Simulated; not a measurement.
# RuNLi, r2SCAN: a self-consistent calculation at fixed positions

Program: an electronic-structure code (development build), plane waves with its own PAW datasets. The cell is a known structure type with other elements put in, at an estimated volume. It was generated, and needn't be a real material.

## Input

Lengths are in Å, energies in eV and positions fractional. Keys for the starting density, mixing and convergence are left out.

```yaml
crystal:
  lattice:
    - [1.939272, 3.358914, 0.0]
    - [-1.939272, 3.358914, 0.0]
    - [0.0, 0.0, 3.653552]
  atoms:
    - { symbol: Ru, position: [0.6667, 0.6666, 0.0] }
    - { symbol: "N", position: [0.6667, 0.6666, 0.5] }
    - { symbol: Li, position: [0.0, 0.0, 0.5] }
kpoints:
  mp_grid: { grid: [5, 5, 5], shift: [0.0, 0.0, 0.0] }
magnetization:
  spin_polarized: false
scf:
  occupations: { method: gaussian, width: 0.0334 }
  lower_state_search: "off"
hamiltonian:
  pseudopotentials: { kind: paw }
  xc: r2scan
basis:
  ecutwfc: 500
```

## Result

- Free energy: -6479.7367 eV per cell, -2159.9122 eV per atom (its zero depends on the PAW datasets)
- Energy extrapolated to zero smearing: -6479.7356 eV per cell
- Valence electrons: 24
- k-points at the start of the run: 27
- Spin: not polarised

Electrons near each atom are the smooth valence density's integral over a sphere (radii in Å: Ru 1.40, N 1.02, Li 1.40). The spheres may overlap, only waves up to 11 Å⁻¹ are summed, and the values aren't ionic charges.

| Atom | Electrons |
|---|---|
| Ru 1 | 15.56 |
| N 2 | 5.07 |
| Li 3 | 2.84 |

Long-wave Fourier components of the smooth valence density, as its integral over the cell times exp(-iG·r), in electrons:

| h k l | d, Å | Re | Im |
|---|---|---|---|
| 0 0 1 | 3.654 | 5.37 | 0.00 |
| 0 1 0 | 3.359 | -5.11 | 12.2 |
| 1 0 0 | 3.359 | -5.10 | 12.2 |
| 1 1 0 | 3.359 | -5.10 | -12.2 |
| 0 1 1 | 2.473 | -4.18 | 4.38 |
| 0 1 -1 | 2.473 | -4.18 | 4.38 |
| 1 0 1 | 2.473 | -4.17 | 4.38 |
| 1 0 -1 | 2.473 | -4.17 | 4.38 |
| 1 1 1 | 2.473 | -4.17 | -4.38 |
| 1 1 -1 | 2.473 | -4.17 | -4.38 |
| 1 -1 0 | 1.939 | 8.86 | 0.00 |
| 1 2 0 | 1.939 | 8.86 | 0.00 |
| 2 1 0 | 1.939 | 8.86 | 0.00 |
| 0 0 2 | 1.827 | 8.22 | 0.00 |

This state isn't known to be the ground state.
